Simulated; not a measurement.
# O7Zn2V2, a composed functional: a self-consistent calculation at fixed positions

Program: an electronic-structure code (development build), plane waves with its own PAW datasets. The cell is strained, with displaced atoms. It was generated, and needn't be a real material.

## Input

Lengths are in Å, energies in eV and positions fractional. Keys for the starting density, mixing and convergence are left out.

```yaml
crystal:
  lattice:
    - [3.5048236, 4.24329765, -0.00503889]
    - [3.46356699, -4.20940812, -0.05726381]
    - [1.62900007, -0.02185912, -4.89624779]
  atoms:
    - { symbol: O, position: [0.40728332, 0.41159656, 0.79764149] }
    - { symbol: O, position: [0.5904907, 0.58824953, 0.20420386] }
    - { symbol: O, position: [0.3656369, 0.06214229, 0.2879987] }
    - { symbol: O, position: [0.93767067, 0.62884269, 0.71187246] }
    - { symbol: O, position: [0.63325183, 0.93829669, 0.70795565] }
    - { symbol: O, position: [0.07026015, 0.36620854, 0.28895098] }
    - { symbol: Zn, position: [0.31659395, 0.68552015, 0.49738244] }
    - { symbol: Zn, position: [0.6875627, 0.32032656, 0.4974469] }
    - { symbol: V, position: [0.21453397, 0.2120366, 0.09543095] }
    - { symbol: V, position: [0.77923492, 0.78032593, 0.90744539] }
    - { symbol: O, position: [0.99687876, 0.99767069, 0.99686626] }
kpoints:
  mp_grid: { grid: [4, 4, 4], shift: [0.0, 0.5, 0.5] }
magnetization:
  spin_polarized: false
scf:
  occupations: { method: fermi_dirac }
  lower_state_search: "off"
hamiltonian:
  pseudopotentials: { kind: paw }
  xc: { exchange: { rpw86: 0.71, rpbe: 0.29 }, correlation: pbe }
basis:
  ecutwfc: 420
```

## Result

- Free energy: -16550.1770 eV per cell, -1504.5615 eV per atom (its zero depends on the PAW datasets)
- Energy extrapolated to zero smearing: -16550.1770 eV per cell
- Valence electrons: 92
- k-points at the start of the run: 32
- Spin: not polarised

Electrons near each atom are the smooth valence density's integral over a sphere (radii in Å: O 0.95, Zn 1.40, V 1.40). The spheres may overlap, only waves up to 11 Å⁻¹ are summed, and the values aren't ionic charges.

| Atom | Electrons |
|---|---|
| O 1 | 5.75 |
| O 2 | 5.78 |
| O 3 | 5.81 |
| O 4 | 5.75 |
| O 5 | 5.78 |
| O 6 | 5.78 |
| Zn 7 | 11.17 |
| Zn 8 | 11.13 |
| V 9 | 15.49 |
| V 10 | 15.38 |
| O 11 | 5.84 |

Long-wave Fourier components of the smooth valence density, as the integral over the cell of the density times exp(-iG·r), in electrons:

| h k l | d, Å | Re | Im |
|---|---|---|---|
| 1 0 0 | 5.231 | -4.77 | -0.05 |
| 0 1 0 | 5.165 | -5.02 | 0.21 |
| 0 0 1 | 4.881 | 0.51 | -0.39 |
| 1 -1 0 | 4.226 | 15.6 | 0.06 |
| 0 1 1 | 4.127 | -3.40 | -0.12 |
| 1 0 1 | 4.119 | -3.92 | 0.23 |
| 1 1 0 | 3.296 | -6.91 | -0.97 |
| 1 1 1 | 3.267 | -40.2 | -0.08 |
| 1 -1 -1 | 3.215 | 34.9 | 0.14 |
| 1 0 -1 | 3.193 | 26.3 | -0.06 |
| 1 -1 1 | 3.176 | 34.2 | -0.36 |
| 0 1 -1 | 3.159 | 26.2 | 0.22 |
| 2 0 0 | 2.616 | -12.4 | -0.32 |
| 2 -1 0 | 2.603 | 11.6 | -0.14 |

This state isn't known to be the ground state.
